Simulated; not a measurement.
# Li2PbSiS4, a composed functional: a self-consistent calculation at fixed positions

Program: an electronic-structure code (development build), plane waves with its own PAW datasets. The cell is strained, with displaced atoms. It was generated, and needn't be a real material.

## Input

Lengths are in Å, energies in eV and positions fractional. Keys for the starting density, mixing and convergence are left out.

```yaml
crystal:
  lattice:
    - [-3.297085, 3.300617, 3.958781]
    - [3.302078, -3.28839, 3.952737]
    - [3.305827, 3.297132, -3.948565]
  atoms:
    - { symbol: Li, position: [0.745777, 0.262261, 0.522891] }
    - { symbol: Li, position: [0.236342, 0.72303, 0.500605] }
    - { symbol: Pb, position: [0.490546, 0.477417, 0.945207] }
    - { symbol: Si, position: [0.026589, 0.040825, 0.051046] }
    - { symbol: S, position: [0.386053, 0.389899, 0.425455] }
    - { symbol: S, position: [0.634698, 0.005667, 0.034077] }
    - { symbol: S, position: [0.969303, 0.972212, 0.617688] }
    - { symbol: S, position: [0.050927, 0.640549, 0.992595] }
kpoints:
  mp_grid: { grid: [4, 4, 4], shift: [0.0, 0.0, 0.0] }
magnetization:
  spin_polarized: false
scf:
  occupations: { method: fermi_dirac, width: 0.0292 }
  lower_state_search: "off"
hamiltonian:
  pseudopotentials: { kind: paw }
  xc: { exchange: r2scan, correlation: pbesol }
basis:
  ecutwfc: 500
```

## Result

- Free energy: -16630.0565 eV per cell, -2078.7571 eV per atom (its zero depends on the PAW datasets)
- Energy extrapolated to zero smearing: -16630.0565 eV per cell
- Valence electrons: 48
- k-points at the start of the run: 36
- Spin: not polarised

Electrons near each atom are the smooth valence density's integral over a sphere (radii in Å: Li 1.40, Pb 1.40, Si 1.40, S 1.32). The spheres may overlap, only waves up to 11 Å⁻¹ are summed, and the values aren't ionic charges.

| Atom | Electrons |
|---|---|
| Li 1 | 2.89 |
| Li 2 | 2.73 |
| Pb 3 | 11.77 |
| Si 4 | 3.30 |
| S 5 | 5.46 |
| S 6 | 5.33 |
| S 7 | 5.30 |
| S 8 | 5.33 |

Long-wave Fourier components of the smooth valence density, as its integral over the cell times exp(-iG·r), in electrons:

| h k l | d, Å | Re | Im |
|---|---|---|---|
| 0 1 0 | 5.075 | -6.24 | -0.84 |
| 1 0 0 | 5.075 | -5.86 | -1.11 |
| 1 0 -1 | 5.069 | -5.54 | 1.81 |
| 0 1 -1 | 5.059 | -4.53 | 4.18 |
| 0 0 1 | 4.675 | 8.75 | 3.41 |
| 1 -1 0 | 4.663 | 9.91 | 0.30 |
| 1 1 -1 | 3.956 | -1.43 | -2.68 |
| 1 -1 -1 | 3.304 | 1.97 | -3.26 |
| 1 -1 1 | 3.299 | 3.69 | 2.99 |
| 1 1 0 | 3.024 | 12.1 | 9.80 |
| 2 0 -1 | 3.018 | 11.6 | -10.1 |
| 1 1 -2 | 3.015 | 9.66 | 5.30 |
| 0 2 -1 | 3.014 | 11.2 | -6.82 |
| 0 1 1 | 2.772 | -5.13 | 1.00 |

This state isn't known to be the ground state.
